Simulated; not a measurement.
# Li4H3Rh, PBE: a self-consistent calculation at fixed positions

Program: an electronic-structure code (development build), plane waves with its own PAW datasets. The cell is a crystal's, with a point defect. It was generated, and needn't be a real material.

## Input

Lengths are in Å, energies in eV and positions fractional. Keys for the starting density, mixing and convergence are left out.

```yaml
crystal:
  lattice:
    - [0.01096, 0.047062, 4.146219]
    - [3.210836, -3.224229, 2.045294]
    - [3.251022, 3.275374, -2.028404]
  atoms:
    - { symbol: Li, position: [0.192392, 0.171517, 0.589055] }
    - { symbol: Li, position: [0.414243, 0.380572, 0.179684] }
    - { symbol: Li, position: [0.771061, 0.833986, 0.394606] }
    - { symbol: Li, position: [0.627108, 0.595712, 0.836594] }
    - { symbol: H, position: [0.297331, 0.776462, 0.361381] }
    - { symbol: H, position: [0.052276, 0.671256, 0.752464] }
    - { symbol: H, position: [0.980279, 0.331426, 0.214183] }
    - { symbol: Rh, position: [0.941376, 0.031666, 0.008439] }
kpoints:
  mp_grid: { grid: [5, 4, 4], shift: [0.5, 0.5, 0.5] }
magnetization:
  spin_polarized: false
scf:
  occupations: { method: fermi_dirac }
  lower_state_search: "off"
hamiltonian:
  pseudopotentials: { kind: paw }
  xc: pbe
basis:
  ecutwfc: 420
```

## Result

- Free energy: -7271.3072 eV per cell, -908.9134 eV per atom (its zero depends on the PAW datasets)
- Energy extrapolated to zero smearing: -7271.2839 eV per cell
- Valence electrons: 32
- k-points at the start of the run: 40
- Spin: not polarised

Electrons near each atom are the smooth valence density's integral over a sphere (radii in Å: Li 1.40, H 0.66, Rh 1.40). The spheres may overlap, only waves up to 11 Å⁻¹ are summed, and the values aren't ionic charges.

| Atom | Electrons |
|---|---|
| Li 1 | 2.73 |
| Li 2 | 2.80 |
| Li 3 | 2.78 |
| Li 4 | 2.70 |
| H 5 | 0.62 |
| H 6 | 0.62 |
| H 7 | 0.69 |
| Rh 8 | 16.19 |

Long-wave Fourier components of the smooth valence density, as its integral over the cell times exp(-iG·r), in electrons:

| h k l | d, Å | Re | Im |
|---|---|---|---|
| 0 0 1 | 4.634 | 12.0 | -1.65 |
| 0 1 0 | 4.562 | 11.6 | -2.25 |
| 1 0 0 | 3.538 | 10.4 | 4.02 |
| 1 1 0 | 3.497 | 10.2 | 1.42 |
| 1 0 -1 | 3.481 | 9.19 | 5.02 |
| 1 1 -1 | 3.467 | 10.6 | 3.14 |
| 0 1 -1 | 3.272 | 9.04 | -1.92 |
| 0 1 1 | 3.231 | 6.98 | -3.74 |
| 1 0 1 | 2.423 | 6.36 | 3.88 |
| 1 1 1 | 2.401 | 13.2 | 0.88 |
| 1 -1 0 | 2.397 | 12.1 | 4.46 |
| 1 1 -2 | 2.372 | 6.39 | 1.48 |
| 1 -1 -1 | 2.371 | 4.61 | 4.11 |
| 1 0 -2 | 2.368 | 12.2 | 4.37 |

This state isn't known to be the ground state.
